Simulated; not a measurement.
# Zn2W2O8, a composed functional: a self-consistent calculation at fixed positions

Program: an electronic-structure code (development build), plane waves with its own PAW datasets. The cell is strained, with displaced atoms. It was generated, and needn't be a real material.

## Input

Lengths are in Å, energies in eV and positions fractional. Keys for the starting density, mixing and convergence are left out.

```yaml
crystal:
  lattice:
    - [4.76287711, 0.09919659, -0.01380179]
    - [0.12091018, 5.76769489, 0.02148175]
    - [-0.06968764, 0.01735174, 4.96144888]
  atoms:
    - { symbol: Zn, position: [0.50541901, 0.68812571, 0.24698962] }
    - { symbol: Zn, position: [0.50010427, 0.30912962, 0.75410236] }
    - { symbol: W, position: [0.00373365, 0.1800112, 0.25257879] }
    - { symbol: W, position: [0.99988425, 0.82093024, 0.74565751] }
    - { symbol: O, position: [0.25029958, 0.35868476, 0.38850892] }
    - { symbol: O, position: [0.7560841, 0.35655498, 0.114816] }
    - { symbol: O, position: [0.75572616, 0.64318282, 0.60747008] }
    - { symbol: O, position: [0.24636504, 0.64272457, 0.88336245] }
    - { symbol: O, position: [0.1987157, 0.89720472, 0.47821009] }
    - { symbol: O, position: [0.8019921, 0.89257799, 0.02070763] }
    - { symbol: O, position: [0.79864181, 0.10804028, 0.52104399] }
    - { symbol: O, position: [0.19640713, 0.10437451, 0.97535292] }
kpoints:
  mp_grid: { grid: [4, 3, 4], shift: [0.0, 0.5, 0.5] }
magnetization:
  spin_polarized: false
scf:
  occupations: { method: fermi_dirac, width: 0.0239 }
  lower_state_search: "off"
hamiltonian:
  pseudopotentials: { kind: paw }
  xc: { exchange: { slater: 0.28, rpbe: 0.72 }, correlation: pbe }
basis:
  ecutwfc: 420
```

## Result

- Free energy: -31686.5473 eV per cell, -2640.5456 eV per atom (its zero depends on the PAW datasets)
- Energy extrapolated to zero smearing: -31686.5473 eV per cell
- Valence electrons: 100
- k-points at the start of the run: 24
- Spin: not polarised

Electrons near each atom are the smooth valence density's integral over a sphere (radii in Å: Zn 1.40, W 1.40, O 0.95). The spheres may overlap, only waves up to 11 Å⁻¹ are summed, and the values aren't ionic charges.

| Atom | Electrons |
|---|---|
| Zn 1 | 10.99 |
| Zn 2 | 11.00 |
| W 3 | 15.24 |
| W 4 | 15.31 |
| O 5 | 5.83 |
| O 6 | 5.92 |
| O 7 | 5.84 |
| O 8 | 5.92 |
| O 9 | 5.97 |
| O 10 | 5.93 |
| O 11 | 5.95 |
| O 12 | 5.93 |

Long-wave Fourier components of the smooth valence density, as its integral over the cell times exp(-iG·r), in electrons:

| h k l | d, Å | Re | Im |
|---|---|---|---|
| 0 1 0 | 5.764 | 5.47 | -0.13 |
| 0 0 1 | 4.961 | -0.33 | 0.05 |
| 1 0 0 | 4.759 | 7.85 | 0.16 |
| 0 1 1 | 3.774 | -7.47 | 0.26 |
| 1 1 0 | 3.748 | 18.6 | -0.11 |
| 0 1 -1 | 3.746 | 7.13 | -0.38 |
| 1 -1 0 | 3.597 | 19.0 | -0.39 |
| 1 0 -1 | 3.464 | -0.94 | -0.12 |
| 1 0 1 | 3.405 | -0.06 | 0.06 |
| 1 1 -1 | 3.003 | 28.7 | -0.46 |
| 1 1 1 | 2.978 | -28.0 | 0.20 |
| 1 -1 -1 | 2.937 | -27.5 | 0.76 |
| 1 -1 1 | 2.888 | 26.9 | -0.33 |
| 0 2 0 | 2.882 | -20.3 | -0.17 |

This state isn't known to be the ground state.
